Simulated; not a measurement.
# Zr2Ti2As2, HSE06: a self-consistent calculation at fixed positions

Program: an electronic-structure code (development build), plane waves with its own PAW datasets. The cell is strained, with displaced atoms. It was generated, and needn't be a real material.

## Input

Lengths are in Å, energies in eV and positions fractional. Keys for the starting density, mixing and convergence are left out.

```yaml
crystal:
  lattice:
    - [0.056273, 3.751459, 0.120363]
    - [3.908296, 0.056273, -0.16051]
    - [2.295492, 1.668998, -7.448284]
  atoms:
    - { symbol: Zr, position: [0.348011, 0.357603, 0.33486] }
    - { symbol: Zr, position: [0.621668, 0.576774, 0.630318] }
    - { symbol: Ti, position: [0.505842, 0.093087, 0.96346] }
    - { symbol: Ti, position: [0.994114, 0.542023, 0.018259] }
    - { symbol: As, position: [0.120024, 0.189406, 0.731144] }
    - { symbol: As, position: [0.845855, 0.93968, 0.237314] }
kpoints:
  mp_grid: { grid: [3, 3, 2], shift: [0, 0, 0] }
magnetization:
  spin_polarized: false
scf:
  occupations: { method: fermi_dirac }
hamiltonian:
  pseudopotentials: { kind: paw }
  xc: hse06
basis:
  ecutwfc: 420
```

## Result

The hybrid ran on the mesh above. Its free energy and density were then corrected to a 5×5×3 mesh, by adding the change that a PBE run showed between the two meshes.

- Free energy: -23088.1142 eV per cell, -3848.0190 eV per atom (its zero depends on the PAW datasets)
- Valence electrons: 78
- k-points at the start of the run: 10
- Spin: not polarised

Electrons near each atom are the smooth valence density's integral over a sphere (radii in Å: Zr 1.40, Ti 1.40, As 1.40). The spheres may overlap, only waves up to 11 Å⁻¹ are summed, and the values aren't ionic charges.

| Atom | Electrons |
|---|---|
| Zr 1 | 10.02 |
| Zr 2 | 10.34 |
| Ti 3 | 11.21 |
| Ti 4 | 11.10 |
| As 5 | 14.72 |
| As 6 | 14.51 |

Long-wave Fourier components of the smooth valence density, as its integral over the cell times exp(-iG·r), in electrons:

| h k l | d, Å | Re | Im |
|---|---|---|---|
| 0 0 1 | 7.397 | 8.45 | -0.17 |
| 0 1 1 | 3.849 | 14.7 | -4.91 |
| 0 0 2 | 3.699 | -10.4 | -3.60 |
| 0 1 0 | 3.692 | 2.43 | -11.2 |
| 1 0 0 | 3.688 | 5.01 | 1.34 |
| 1 0 1 | 3.575 | 13.4 | 0.48 |
| 0 1 2 | 3.191 | -4.74 | 10.3 |
| 1 0 -1 | 3.081 | -3.64 | 2.80 |
| 0 1 -1 | 2.939 | -3.76 | 3.93 |
| 1 0 2 | 2.892 | -2.60 | -5.12 |
| 1 1 1 | 2.746 | 13.6 | 4.40 |
| 1 -1 0 | 2.656 | 14.2 | 2.60 |
| 1 -1 -1 | 2.587 | -20.3 | -3.76 |
| 1 1 2 | 2.584 | -19.4 | -0.87 |

This state isn't known to be the ground state.
